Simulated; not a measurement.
# O3VCu, r2SCAN: a self-consistent calculation at fixed positions

Program: an electronic-structure code (development build), plane waves with its own PAW datasets. The cell is disordered. It was generated, and needn't be a real material.

## Input

Lengths are in Å, energies in eV and positions fractional. Keys for the starting density, mixing and convergence are left out.

```yaml
crystal:
  lattice:
    - [4.900306, 0.182004, 0.02854]
    - [0.526287, 4.884602, 0.305076]
    - [-0.607627, 0.315925, 4.299487]
  atoms:
    - { symbol: O, position: [0.866875, 0.698641, 0.385413] }
    - { symbol: V, position: [0.551423, 0.957843, 0.802354] }
    - { symbol: O, position: [0.259718, 0.511284, 0.686608] }
    - { symbol: O, position: [0.521839, 0.441031, 0.151672] }
    - { symbol: Cu, position: [0.059139, 0.218032, 0.194791] }
kpoints:
  mp_grid: { grid: [4, 4, 4], shift: [0.5, 0.0, 0.0] }
magnetization:
  spin_polarized: false
scf:
  occupations: { method: fermi_dirac }
  lower_state_search: "off"
hamiltonian:
  pseudopotentials: { kind: paw }
  xc: r2scan
basis:
  ecutwfc: 500
```

## Result

- Free energy: -11237.2619 eV per cell, -2247.4524 eV per atom (its zero depends on the PAW datasets)
- Energy extrapolated to zero smearing: -11237.1317 eV per cell
- Valence electrons: 50
- k-points at the start of the run: 32
- Spin: not polarised

Electrons near each atom are the smooth valence density's integral over a sphere (radii in Å: O 0.95, V 1.40, Cu 1.40). The spheres may overlap, only waves up to 11 Å⁻¹ are summed, and the values aren't ionic charges.

| Atom | Electrons |
|---|---|
| O 1 | 5.24 |
| V 2 | 11.12 |
| O 3 | 5.20 |
| O 4 | 5.23 |
| Cu 5 | 17.73 |

Long-wave Fourier components of the smooth valence density, as its integral over the cell times exp(-iG·r), in electrons:

| h k l | d, Å | Re | Im |
|---|---|---|---|
| 0 1 0 | 4.823 | 1.16 | -10.1 |
| 1 0 0 | 4.797 | 3.83 | -3.45 |
| 0 0 1 | 4.274 | 5.81 | -9.00 |
| 1 1 0 | 3.716 | -10.9 | -6.92 |
| 1 0 -1 | 3.461 | -2.16 | 18.5 |
| 0 1 1 | 3.447 | -10.8 | -3.46 |
| 1 -1 0 | 3.155 | 7.22 | 15.5 |
| 0 1 -1 | 2.997 | 18.2 | -13.2 |
| 1 0 1 | 2.976 | -3.17 | -20.0 |
| 1 1 -1 | 2.817 | 17.0 | -1.37 |
| 1 -1 -1 | 2.807 | 1.72 | 23.0 |
| 1 1 1 | 2.792 | -13.6 | -12.3 |
| 0 2 0 | 2.412 | -2.66 | -1.76 |
| 2 0 0 | 2.399 | 14.6 | -9.89 |

This state isn't known to be the ground state.
